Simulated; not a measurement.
# Ir3Zn2F7, PBE: a self-consistent calculation at fixed positions

Program: an electronic-structure code (development build), plane waves with its own PAW datasets. The cell is a known structure type with other elements put in, then strained and with its atoms displaced. It was generated, and needn't be a real material.

## Input

Lengths are in Å, energies in eV and positions fractional. Keys for the starting density, mixing and convergence are left out.

```yaml
crystal:
  lattice:
    - [0.022137, 3.487001, 0.062592]
    - [3.522869, 0.022137, -0.036967]
    - [1.868886, 1.591375, -9.032161]
  atoms:
    - { symbol: Ir, position: [0.317611, 0.298997, 0.375517] }
    - { symbol: Ir, position: [0.698114, 0.701912, 0.626489] }
    - { symbol: Ir, position: [0.523173, 0.503441, 0.001229] }
    - { symbol: Zn, position: [0.104934, 0.096182, 0.809028] }
    - { symbol: Zn, position: [0.891702, 0.900332, 0.186355] }
    - { symbol: F, position: [0.185904, 0.168944, 0.618791] }
    - { symbol: F, position: [0.771637, 0.792181, 0.391571] }
    - { symbol: F, position: [0.080146, 0.604653, 0.806218] }
    - { symbol: F, position: [0.562245, 0.122934, 0.81177] }
    - { symbol: F, position: [0.905324, 0.406151, 0.18591] }
    - { symbol: F, position: [0.412441, 0.896997, 0.191781] }
    - { symbol: F, position: [0.010153, 0.986882, 0.00709] }
kpoints:
  mp_grid: { grid: [5, 5, 2], shift: [0.0, 0.5, 0.0] }
magnetization:
  spin_polarized: false
scf:
  occupations: { method: fermi_dirac }
  lower_state_search: "off"
hamiltonian:
  pseudopotentials: { kind: paw }
  xc: pbe
basis:
  ecutwfc: 420
```

## Result

- Free energy: -48072.2528 eV per cell, -4006.0211 eV per atom (its zero depends on the PAW datasets)
- Energy extrapolated to zero smearing: -48071.9673 eV per cell
- Valence electrons: 124
- k-points at the start of the run: 26
- Spin: not polarised

Electrons near each atom are the smooth valence density's integral over a sphere (radii in Å: Ir 1.40, Zn 1.40, F 0.96). The spheres may overlap, only waves up to 11 Å⁻¹ are summed, and the values aren't ionic charges.

| Atom | Electrons |
|---|---|
| Ir 1 | 15.60 |
| Ir 2 | 15.66 |
| Ir 3 | 15.77 |
| Zn 4 | 15.31 |
| Zn 5 | 15.41 |
| F 6 | 6.82 |
| F 7 | 6.75 |
| F 8 | 6.92 |
| F 9 | 6.98 |
| F 10 | 6.93 |
| F 11 | 6.95 |
| F 12 | 6.99 |

Long-wave Fourier components of the smooth valence density, as its integral over the cell times exp(-iG·r), in electrons:

| h k l | d, Å | Re | Im |
|---|---|---|---|
| 0 0 1 | 9.039 | 8.55 | 0.24 |
| 0 0 2 | 4.519 | -11.3 | -1.54 |
| 0 1 1 | 3.471 | 3.35 | 0.73 |
| 1 0 0 | 3.445 | 3.12 | 1.84 |
| 0 1 0 | 3.443 | 6.16 | 1.16 |
| 1 0 1 | 3.399 | 6.79 | 2.50 |
| 0 1 2 | 3.070 | 3.06 | -0.49 |
| 1 0 -1 | 3.065 | -0.61 | -0.90 |
| 0 0 3 | 3.013 | 0.53 | -2.84 |
| 0 1 -1 | 3.013 | -1.16 | -0.54 |
| 1 0 2 | 2.971 | 2.78 | -1.17 |
| 1 0 -2 | 2.556 | -25.1 | 4.99 |
| 0 1 3 | 2.550 | -23.6 | 1.12 |
| 0 1 -2 | 2.496 | -25.0 | 2.32 |

This state isn't known to be the ground state.
